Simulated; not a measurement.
# Au8In4Rb2, BLYP: a self-consistent calculation at fixed positions

Program: an electronic-structure code (development build), plane waves with its own PAW datasets. The cell matches entry 4110909 of the Crystallography Open Database, at 1.019 times its volume per atom.

## Input

Lengths are in Å, energies in eV and positions fractional. Keys for the starting density, mixing and convergence are left out.

```yaml
crystal:
  lattice:
    - [-4.44488734, 4.44488734, 4.16249418]
    - [4.44488734, -4.44488734, 4.16249418]
    - [4.44488734, 4.44488734, -4.16249418]
  atoms:
    - { symbol: Au, position: [0.98644, 0.48644, 0.80394] }
    - { symbol: Au, position: [0.48644, 0.6825, 0.5] }
    - { symbol: Au, position: [0.6825, 0.1825, 0.19606] }
    - { symbol: Au, position: [0.1825, 0.98644, 0.5] }
    - { symbol: Au, position: [0.51356, 0.3175, 0.5] }
    - { symbol: Au, position: [0.01356, 0.51356, 0.19606] }
    - { symbol: Au, position: [0.8175, 0.01356, 0.5] }
    - { symbol: Au, position: [0.3175, 0.8175, 0.80394] }
    - { symbol: In, position: [0.641, 0.141, 0.782] }
    - { symbol: In, position: [0.141, 0.359, 0.5] }
    - { symbol: In, position: [0.359, 0.859, 0.218] }
    - { symbol: In, position: [0.859, 0.641, 0.5] }
    - { symbol: Rb, position: [0.25, 0.25, 0.0] }
    - { symbol: Rb, position: [0.75, 0.75, 0.0] }
kpoints:
  mp_grid: { grid: [3, 3, 3], shift: [0.5, 0.5, 0.5] }
magnetization:
  spin_polarized: false
scf:
  occupations: { method: fermi_dirac }
  lower_state_search: "off"
hamiltonian:
  pseudopotentials: { kind: paw }
  xc: blyp
basis:
  ecutwfc: 420
```

## Result

- Free energy: -134426.2109 eV per cell, -9601.8722 eV per atom (its zero depends on the PAW datasets)
- Energy extrapolated to zero smearing: -134426.0983 eV per cell
- Valence electrons: 222
- k-points at the start of the run: 6
- Spin: not polarised

Electrons near each atom are the smooth valence density's integral over a sphere (radii in Å: Au 1.40, In 1.40, Rb 1.40). The spheres may overlap, only waves up to 11 Å⁻¹ are summed, and the values aren't ionic charges.

| Atom | Electrons |
|---|---|
| Au 1 | 17.90 |
| Au 2 | 17.90 |
| Au 3 | 17.90 |
| Au 4 | 17.90 |
| Au 5 | 17.90 |
| Au 6 | 17.90 |
| Au 7 | 17.90 |
| Au 8 | 17.90 |
| In 9 | 11.51 |
| In 10 | 11.51 |
| In 11 | 11.51 |
| In 12 | 11.51 |
| Rb 13 | 7.50 |
| Rb 14 | 7.50 |

Long-wave Fourier components of the smooth valence density, as its integral over the cell times exp(-iG·r), in electrons:

| h k l | d, Å | Re | Im |
|---|---|---|---|
| 0 0 1 | 6.286 | -48.6 | 0.00 |
| 1 -1 0 | 6.286 | -48.6 | 0.00 |
| 1 -1 1 | 4.445 | -36.1 | 0.00 |
| 1 -1 -1 | 4.445 | -36.1 | 0.00 |
| 1 1 -1 | 4.162 | -30.9 | 0.00 |
| 0 1 1 | 3.587 | -15.6 | 0.00 |
| 0 1 -2 | 3.587 | 15.6 | 0.00 |
| 1 0 1 | 3.587 | 15.6 | 0.00 |
| 1 0 -2 | 3.587 | -15.6 | 0.00 |
| 1 -2 0 | 3.587 | 15.6 | 0.00 |
| 1 -2 1 | 3.587 | -15.6 | 0.00 |
| 2 -1 0 | 3.587 | -15.6 | 0.00 |
| 2 -1 -1 | 3.587 | 15.6 | 0.00 |
| 0 2 -1 | 3.471 | -6.41 | 0.00 |

This state isn't known to be the ground state.
